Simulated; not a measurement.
# Cu4Sb2, a composed functional: a self-consistent calculation at fixed positions

Program: an electronic-structure code (development build), plane waves with its own PAW datasets. The cell matches entry 9008317 of the Crystallography Open Database, at 0.990 times its volume per atom.

## Input

Lengths are in Å, energies in eV and positions fractional. Keys for the starting density, mixing and convergence are left out.

```yaml
crystal:
  lattice:
    - [3.98680293, 0.0, 0.0]
    - [0.0, 3.98680293, 0.0]
    - [0.0, 0.0, 6.08324779]
  atoms:
    - { symbol: Cu, position: [0.0, 0.0, 0.0], spin: 1.0 }
    - { symbol: Cu, position: [0.5, 0.5, 0.0], spin: 1.0 }
    - { symbol: Sb, position: [0.5, 0.0, 0.7] }
    - { symbol: Sb, position: [0.0, 0.5, 0.3] }
    - { symbol: Cu, position: [0.5, 0.0, 0.27], spin: 1.0 }
    - { symbol: Cu, position: [0.0, 0.5, 0.73], spin: 1.0 }
kpoints:
  mp_grid: { grid: [3, 3, 2], shift: [0, 0, 0] }
magnetization:
  spin_polarized: true
scf:
  occupations: { method: fermi_dirac }
hamiltonian:
  pseudopotentials: { kind: paw }
  xc:
    exchange: pbe
    correlation: pbe
    exx: { coeff: 0.324, omega: 0.148 }
basis:
  ecutwfc: 420
```

## Result

The hybrid ran on the mesh above. Its free energy and density were then corrected to a 5×5×3 mesh, by adding the change that a PBE run showed between the two meshes.

- Free energy: -39476.2735 eV per cell, -6579.3789 eV per atom (its zero depends on the PAW datasets)
- Valence electrons: 106
- k-points at the start of the run: 6
- Spin: collinear, with every site's spin moment under 0.01 μB

Electrons near each atom are the smooth valence density's integral over a sphere (radii in Å: Cu 1.40, Sb 1.40). The spheres may overlap, only waves up to 11 Å⁻¹ are summed, and the values aren't ionic charges.

| Atom | Electrons |
|---|---|
| Cu 1 | 18.73 |
| Cu 2 | 18.73 |
| Sb 3 | 13.15 |
| Sb 4 | 13.15 |
| Cu 5 | 18.65 |
| Cu 6 | 18.65 |

Long-wave Fourier components of the smooth valence density, as its integral over the cell times exp(-iG·r), in electrons:

| h k l | d, Å | Re | Im |
|---|---|---|---|
| 0 0 1 | 6.083 | 22.9 | 0.00 |
| 0 1 1 | 3.334 | 0.00 | -12.0 |
| 0 1 -1 | 3.334 | 0.00 | 12.0 |
| 1 0 1 | 3.334 | 0.00 | 12.0 |
| 1 0 -1 | 3.334 | 0.00 | -12.0 |
| 0 0 2 | 3.042 | -13.5 | 0.00 |
| 1 1 0 | 2.819 | -16.8 | 0.00 |
| 1 -1 0 | 2.819 | -16.8 | 0.00 |
| 1 1 1 | 2.558 | 35.1 | 0.00 |
| 1 1 -1 | 2.558 | 35.1 | 0.00 |
| 1 -1 1 | 2.558 | 35.1 | 0.00 |
| 1 -1 -1 | 2.558 | 35.1 | 0.00 |
| 0 1 2 | 2.418 | 0.00 | -1.99 |
| 0 1 -2 | 2.418 | 0.00 | 1.99 |

This state isn't known to be the ground state.
